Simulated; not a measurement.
# Be8B2, HSE06: a self-consistent calculation at fixed positions

Program: an electronic-structure code (development build), plane waves with its own PAW datasets. The cell is strained, with displaced atoms. It was generated, and needn't be a real material.

## Input

Lengths are in Å, energies in eV and positions fractional. Keys for the starting density, mixing and convergence are left out.

```yaml
crystal:
  lattice:
    - [3.533911, -0.029557, -0.044054]
    - [-0.029557, 3.343762, -0.004742]
    - [-0.092187, -0.009924, 6.936117]
  atoms:
    - { symbol: Be, position: [0.009998, 0.984311, 0.011276] }
    - { symbol: Be, position: [0.492018, 0.486061, 0.003306] }
    - { symbol: Be, position: [0.010736, 0.492065, 0.483843] }
    - { symbol: Be, position: [0.49351, 0.011292, 0.513486] }
    - { symbol: B, position: [0.008952, 0.502414, 0.171841] }
    - { symbol: B, position: [0.487369, 0.983087, 0.82568] }
    - { symbol: Be, position: [0.0011, 0.001452, 0.295371] }
    - { symbol: Be, position: [0.516584, 0.499087, 0.299354] }
    - { symbol: Be, position: [0.497807, 0.496182, 0.691258] }
    - { symbol: Be, position: [0.002488, 0.994494, 0.691771] }
kpoints:
  mp_grid: { grid: [3, 4, 2], shift: [0, 0, 0] }
magnetization:
  spin_polarized: false
scf:
  occupations: { method: gaussian, width: 0.033 }
hamiltonian:
  pseudopotentials: { kind: paw }
  xc: hse06
basis:
  ecutwfc: 420
```

## Result

The hybrid ran on the mesh above. Its free energy and density were then corrected to a 5×5×3 mesh, by adding the change that a PBE run showed between the two meshes.

- Free energy: -1054.5627 eV per cell, -105.4563 eV per atom (its zero depends on the PAW datasets)
- Valence electrons: 22
- k-points at the start of the run: 14
- Spin: not polarised

Electrons near each atom are the smooth valence density's integral over a sphere (radii in Å: Be 1.31, B 1.15). The spheres may overlap, only waves up to 11 Å⁻¹ are summed, and the values aren't ionic charges.

| Atom | Electrons |
|---|---|
| Be 1 | 2.34 |
| Be 2 | 2.28 |
| Be 3 | 2.42 |
| Be 4 | 2.43 |
| B 5 | 3.20 |
| B 6 | 3.08 |
| Be 7 | 2.65 |
| Be 8 | 2.44 |
| Be 9 | 2.58 |
| Be 10 | 2.39 |

Long-wave Fourier components of the smooth valence density, as its integral over the cell times exp(-iG·r), in electrons:

| h k l | d, Å | Re | Im |
|---|---|---|---|
| 0 0 1 | 6.934 | 0.36 | -0.22 |
| 1 0 0 | 3.533 | 0.02 | -0.40 |
| 0 0 2 | 3.467 | -1.33 | -0.35 |
| 0 1 0 | 3.343 | -0.02 | 0.11 |
| 1 0 -1 | 3.181 | -0.07 | 2.98 |
| 1 0 1 | 3.115 | 0.18 | -3.10 |
| 0 1 -1 | 3.015 | 0.12 | -2.47 |
| 0 1 1 | 3.008 | -0.14 | 2.85 |
| 1 0 -2 | 2.507 | 0.01 | 1.66 |
| 1 -1 0 | 2.450 | -0.77 | -0.07 |
| 1 0 2 | 2.443 | -0.03 | -1.55 |
| 0 1 -2 | 2.410 | 0.03 | -1.50 |
| 1 1 0 | 2.408 | -0.75 | -0.07 |
| 0 1 2 | 2.403 | -0.07 | 1.25 |

This state isn't known to be the ground state.
